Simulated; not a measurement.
# ZrBi, a composed functional: a self-consistent calculation at fixed positions

Program: an electronic-structure code (development build), plane waves with its own PAW datasets. The cell is a known structure type with other elements put in, at an estimated volume, with no exact symmetry. It was generated, and needn't be a real material.

## Input

Lengths are in Å, energies in eV and positions fractional. Keys for the starting density, mixing and convergence are left out.

```yaml
crystal:
  lattice:
    - [-0.04374814, 2.90672401, 2.89984386]
    - [3.0145067, -0.05479587, 2.91089259]
    - [2.96908715, 2.87235318, -0.00937631]
  atoms:
    - { symbol: Zr, position: [0.02433, 0.995377, 0.03509] }
    - { symbol: Bi, position: [0.500575, 0.449444, 0.547777] }
kpoints:
  mp_grid: { grid: [5, 5, 5], shift: [0.5, 0.5, 0.5] }
magnetization:
  spin_polarized: false
scf:
  occupations: { method: fermi_dirac }
  lower_state_search: "off"
hamiltonian:
  pseudopotentials: { kind: paw }
  xc: { exchange: { slater: 0.41, rpbe: 0.59 }, correlation: pbesol }
basis:
  ecutwfc: 420
```

## Result

- Free energy: -16388.3234 eV per cell, -8194.1617 eV per atom (its zero depends on the PAW datasets)
- Energy extrapolated to zero smearing: -16388.2959 eV per cell
- Valence electrons: 27
- k-points at the start of the run: 63
- Spin: not polarised

Electrons near each atom are the smooth valence density's integral over a sphere (radii in Å: Zr 1.40, Bi 1.40). The spheres may overlap, only waves up to 11 Å⁻¹ are summed, and the values aren't ionic charges.

| Atom | Electrons |
|---|---|
| Zr 1 | 10.05 |
| Bi 2 | 13.19 |

Long-wave Fourier components of the smooth valence density, as its integral over the cell times exp(-iG·r), in electrons:

| h k l | d, Å | Re | Im |
|---|---|---|---|
| 0 1 0 | 3.444 | -1.82 | -2.66 |
| 1 0 0 | 3.426 | -2.35 | -1.01 |
| 0 0 1 | 3.375 | -2.01 | 1.18 |
| 1 1 1 | 3.360 | -2.63 | -2.40 |
| 0 1 1 | 3.013 | 13.7 | -1.00 |
| 1 0 1 | 2.916 | 12.5 | -4.35 |
| 1 1 0 | 2.910 | 12.8 | 1.63 |
| 1 -1 0 | 2.127 | 8.12 | -2.18 |
| 1 2 1 | 2.094 | 7.76 | 0.47 |
| 1 0 -1 | 2.093 | 7.95 | 1.62 |
| 0 1 -1 | 2.067 | 7.00 | 3.50 |
| 1 1 2 | 2.064 | 7.29 | -3.11 |
| 2 1 1 | 2.053 | 7.46 | -1.53 |
| 0 2 1 | 1.822 | -0.76 | -1.60 |

This state isn't known to be the ground state.
